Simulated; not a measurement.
# S8Tl4Au2P2, BLYP: a self-consistent calculation at fixed positions

Program: an electronic-structure code (development build), plane waves with its own PAW datasets. The cell is strained, with displaced atoms. It was generated, and needn't be a real material.

## Input

Lengths are in Å, energies in eV and positions fractional. Keys for the starting density, mixing and convergence are left out.

```yaml
crystal:
  lattice:
    - [6.582345, 0.023488, 0.042692]
    - [0.024251, 6.758265, 0.030158]
    - [-0.566791, 0.03924, 9.351236]
  atoms:
    - { symbol: S, position: [0.900742, 0.490937, 0.239731] }
    - { symbol: S, position: [0.106905, 0.019252, 0.767808] }
    - { symbol: S, position: [0.122486, 0.538871, 0.762087] }
    - { symbol: S, position: [0.874847, 0.043555, 0.240834] }
    - { symbol: Tl, position: [0.423819, 0.249937, 0.164824] }
    - { symbol: Tl, position: [0.561321, 0.772556, 0.831063] }
    - { symbol: S, position: [0.299181, 0.22007, 0.509976] }
    - { symbol: S, position: [0.685686, 0.752767, 0.49271] }
    - { symbol: Au, position: [0.00634, 0.494242, 0.990573] }
    - { symbol: Au, position: [0.989241, 0.030461, 0.999929] }
    - { symbol: P, position: [0.298998, 0.217586, 0.747351] }
    - { symbol: P, position: [0.746033, 0.750707, 0.253923] }
    - { symbol: Tl, position: [0.81398, 0.28201, 0.540271] }
    - { symbol: Tl, position: [0.22403, 0.742952, 0.454158] }
    - { symbol: S, position: [0.566737, 0.254244, 0.858191] }
    - { symbol: S, position: [0.435534, 0.737836, 0.156811] }
kpoints:
  mp_grid: { grid: [3, 3, 2], shift: [0.0, 0.5, 0.0] }
magnetization:
  spin_polarized: false
scf:
  occupations: { method: cold, width: 0.0198 }
  lower_state_search: "off"
hamiltonian:
  pseudopotentials: { kind: paw }
  xc: blyp
basis:
  ecutwfc: 420
```

## Result

- Free energy: -81016.5635 eV per cell, -5063.5352 eV per atom (its zero depends on the PAW datasets)
- Energy extrapolated to zero smearing: -81016.5635 eV per cell
- Valence electrons: 148
- k-points at the start of the run: 10
- Spin: not polarised

Electrons near each atom are the smooth valence density's integral over a sphere (radii in Å: S 1.32, Tl 1.40, Au 1.40, P 1.39). The spheres may overlap, only waves up to 11 Å⁻¹ are summed, and the values aren't ionic charges.

| Atom | Electrons |
|---|---|
| S 1 | 5.46 |
| S 2 | 5.72 |
| S 3 | 5.27 |
| S 4 | 5.35 |
| Tl 5 | 11.13 |
| Tl 6 | 11.13 |
| S 7 | 5.25 |
| S 8 | 5.22 |
| Au 9 | 17.83 |
| Au 10 | 17.84 |
| P 11 | 5.40 |
| P 12 | 5.00 |
| Tl 13 | 11.15 |
| Tl 14 | 11.16 |
| S 15 | 5.41 |
| S 16 | 5.25 |

Long-wave Fourier components of the smooth valence density, as the integral over the cell of the density times exp(-iG·r), in electrons:

| h k l | d, Å | Re | Im |
|---|---|---|---|
| 0 0 1 | 9.354 | 21.6 | 0.60 |
| 0 1 0 | 6.758 | -0.25 | -4.60 |
| 1 0 0 | 6.573 | 21.0 | -1.32 |
| 1 0 -1 | 5.520 | 13.0 | 0.21 |
| 0 1 1 | 5.501 | 2.44 | -3.56 |
| 0 1 -1 | 5.455 | 1.10 | -5.64 |
| 1 0 1 | 5.246 | 20.0 | 0.85 |
| 1 1 0 | 4.730 | -1.53 | -5.90 |
| 1 -1 0 | 4.694 | -3.93 | 6.41 |
| 0 0 2 | 4.677 | 20.8 | 2.84 |
| 1 1 -1 | 4.278 | -18.7 | 4.91 |
| 1 -1 -1 | 4.273 | 17.8 | 5.79 |
| 1 1 1 | 4.166 | -1.84 | 0.96 |
| 1 -1 1 | 4.122 | 4.57 | 3.07 |

This state isn't known to be the ground state.
